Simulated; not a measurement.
# O4C4H2Li2, a composed functional: a self-consistent calculation at fixed positions

Program: an electronic-structure code (development build), plane waves with its own PAW datasets. The cell is disordered. It was generated, and needn't be a real material.

## Input

Lengths are in Å, energies in eV and positions fractional. Keys for the starting density, mixing and convergence are left out.

```yaml
crystal:
  lattice:
    - [4.858838, 0.598567, -0.047374]
    - [-0.30064, 5.2677, -0.663653]
    - [-1.131906, 0.267871, 4.65135]
  atoms:
    - { symbol: O, position: [0.852978, 0.943321, 0.14779] }
    - { symbol: O, position: [0.643559, 0.11583, 0.461585] }
    - { symbol: O, position: [0.948642, 0.925094, 0.766931] }
    - { symbol: O, position: [0.003752, 0.677456, 0.42717] }
    - { symbol: C, position: [0.291006, 0.738967, 0.189201] }
    - { symbol: C, position: [0.68119, 0.242864, 0.897227] }
    - { symbol: C, position: [0.64153, 0.484482, 0.352862] }
    - { symbol: C, position: [0.887137, 0.547485, 0.776846] }
    - { symbol: H, position: [0.032611, 0.053495, 0.47897] }
    - { symbol: H, position: [0.743957, 0.641991, 0.078106] }
    - { symbol: Li, position: [0.439822, 0.831346, 0.733634] }
    - { symbol: Li, position: [0.233074, 0.238553, 0.078405] }
kpoints:
  mp_grid: { grid: [4, 4, 4], shift: [0.0, 0.0, 0.0] }
magnetization:
  spin_polarized: false
scf:
  occupations: { method: fermi_dirac }
  lower_state_search: "off"
hamiltonian:
  pseudopotentials: { kind: paw }
  xc:
    exchange: { pbe: { weight: 1.0, kappa: 0.596, mu: 0.2775 } }
    correlation: lyp
basis:
  ecutwfc: 420
```

## Result

- Free energy: -3704.9937 eV per cell, -308.7495 eV per atom (its zero depends on the PAW datasets)
- Energy extrapolated to zero smearing: -3704.8934 eV per cell
- Valence electrons: 48
- k-points at the start of the run: 36
- Spin: not polarised

Electrons near each atom are the smooth valence density's integral over a sphere (radii in Å: O 0.95, C 1.06, H 0.66, Li 1.40). The spheres may overlap, only waves up to 11 Å⁻¹ are summed, and the values aren't ionic charges.

| Atom | Electrons |
|---|---|
| O 1 | 5.33 |
| O 2 | 5.31 |
| O 3 | 5.34 |
| O 4 | 5.35 |
| C 5 | 3.05 |
| C 6 | 3.07 |
| C 7 | 3.12 |
| C 8 | 3.14 |
| H 9 | 0.42 |
| H 10 | 0.50 |
| Li 11 | 2.55 |
| Li 12 | 2.50 |

Long-wave Fourier components of the smooth valence density, as its integral over the cell times exp(-iG·r), in electrons:

| h k l | d, Å | Re | Im |
|---|---|---|---|
| 0 1 0 | 5.302 | 6.67 | 6.30 |
| 1 0 0 | 4.749 | 7.26 | 11.7 |
| 0 0 1 | 4.655 | -2.11 | -2.25 |
| 1 0 -1 | 3.799 | 2.22 | -4.30 |
| 1 1 0 | 3.639 | 5.13 | 11.9 |
| 0 1 -1 | 3.566 | 0.85 | -3.13 |
| 1 -1 0 | 3.444 | -1.38 | -4.86 |
| 0 1 1 | 3.434 | 2.47 | -0.10 |
| 1 1 -1 | 3.204 | -1.95 | -3.20 |
| 1 0 1 | 2.992 | -0.13 | -0.23 |
| 1 -1 -1 | 2.984 | 5.66 | 4.56 |
| 0 2 0 | 2.651 | 0.87 | -1.89 |
| 1 1 1 | 2.618 | 3.89 | -3.64 |
| 1 -1 1 | 2.594 | 7.53 | 2.89 |

This state isn't known to be the ground state.
